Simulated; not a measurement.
# Pb4Br8, PBE: a self-consistent calculation at fixed positions

Program: an electronic-structure code (development build), plane waves with its own PAW datasets. The cell is disordered. It was generated, and needn't be a real material.

## Input

Lengths are in Å, energies in eV and positions fractional. Keys for the starting density, mixing and convergence are left out.

```yaml
crystal:
  lattice:
    - [5.655179, -0.021071, 0.591012]
    - [0.937552, 8.060696, 0.186073]
    - [-1.332541, 0.727491, 8.620582]
  atoms:
    - { symbol: Pb, position: [0.748867, 0.369749, 0.976205] }
    - { symbol: Pb, position: [0.984271, 0.901373, 0.702221] }
    - { symbol: Pb, position: [0.893453, 0.503857, 0.606997] }
    - { symbol: Pb, position: [0.203568, 0.095288, 0.391172] }
    - { symbol: Br, position: [0.679651, 0.95579, 0.216763] }
    - { symbol: Br, position: [0.192645, 0.825194, 0.144699] }
    - { symbol: Br, position: [0.611005, 0.3413, 0.335618] }
    - { symbol: Br, position: [0.214282, 0.558833, 0.914429] }
    - { symbol: Br, position: [0.513209, 0.853845, 0.876209] }
    - { symbol: Br, position: [0.530013, 0.212056, 0.674223] }
    - { symbol: Br, position: [0.081049, 0.482054, 0.25825] }
    - { symbol: Br, position: [0.282374, 0.173807, 0.006423] }
kpoints:
  mp_grid: { grid: [3, 3, 2], shift: [0.5, 0.0, 0.5] }
magnetization:
  spin_polarized: false
scf:
  occupations: { method: fermi_dirac }
  lower_state_search: "off"
hamiltonian:
  pseudopotentials: { kind: paw }
  xc: pbe
basis:
  ecutwfc: 420
```

## Result

- Free energy: -69892.9415 eV per cell, -5824.4118 eV per atom (its zero depends on the PAW datasets)
- Energy extrapolated to zero smearing: -69892.8192 eV per cell
- Valence electrons: 112
- k-points at the start of the run: 9
- Spin: not polarised

Electrons near each atom are the smooth valence density's integral over a sphere (radii in Å: Pb 1.40, Br 1.40). The spheres may overlap, only waves up to 11 Å⁻¹ are summed, and the values aren't ionic charges.

| Atom | Electrons |
|---|---|
| Pb 1 | 11.72 |
| Pb 2 | 11.78 |
| Pb 3 | 11.76 |
| Pb 4 | 11.73 |
| Br 5 | 5.95 |
| Br 6 | 5.94 |
| Br 7 | 6.00 |
| Br 8 | 6.00 |
| Br 9 | 5.97 |
| Br 10 | 6.01 |
| Br 11 | 5.97 |
| Br 12 | 6.00 |

Long-wave Fourier components of the smooth valence density, as the integral over the cell of the density times exp(-iG·r), in electrons:

| h k l | d, Å | Re | Im |
|---|---|---|---|
| 0 0 1 | 8.704 | 4.09 | 3.86 |
| 0 1 0 | 8.029 | 1.10 | -11.6 |
| 0 1 1 | 6.199 | -12.6 | -0.76 |
| 0 1 -1 | 5.644 | 3.62 | 6.40 |
| 1 0 0 | 5.639 | 12.5 | 0.08 |
| 1 1 0 | 4.896 | -1.97 | -4.86 |
| 1 0 -1 | 4.868 | -0.28 | -5.64 |
| 1 0 1 | 4.608 | -21.0 | 5.57 |
| 1 -1 0 | 4.377 | -10.0 | -24.5 |
| 0 0 2 | 4.352 | -2.80 | 0.24 |
| 1 1 1 | 4.277 | 1.91 | 4.11 |
| 1 1 -1 | 4.258 | 13.1 | -1.95 |
| 1 -1 -1 | 4.073 | -15.2 | 10.2 |
| 0 2 0 | 4.014 | 14.4 | 15.5 |

This state isn't known to be the ground state.
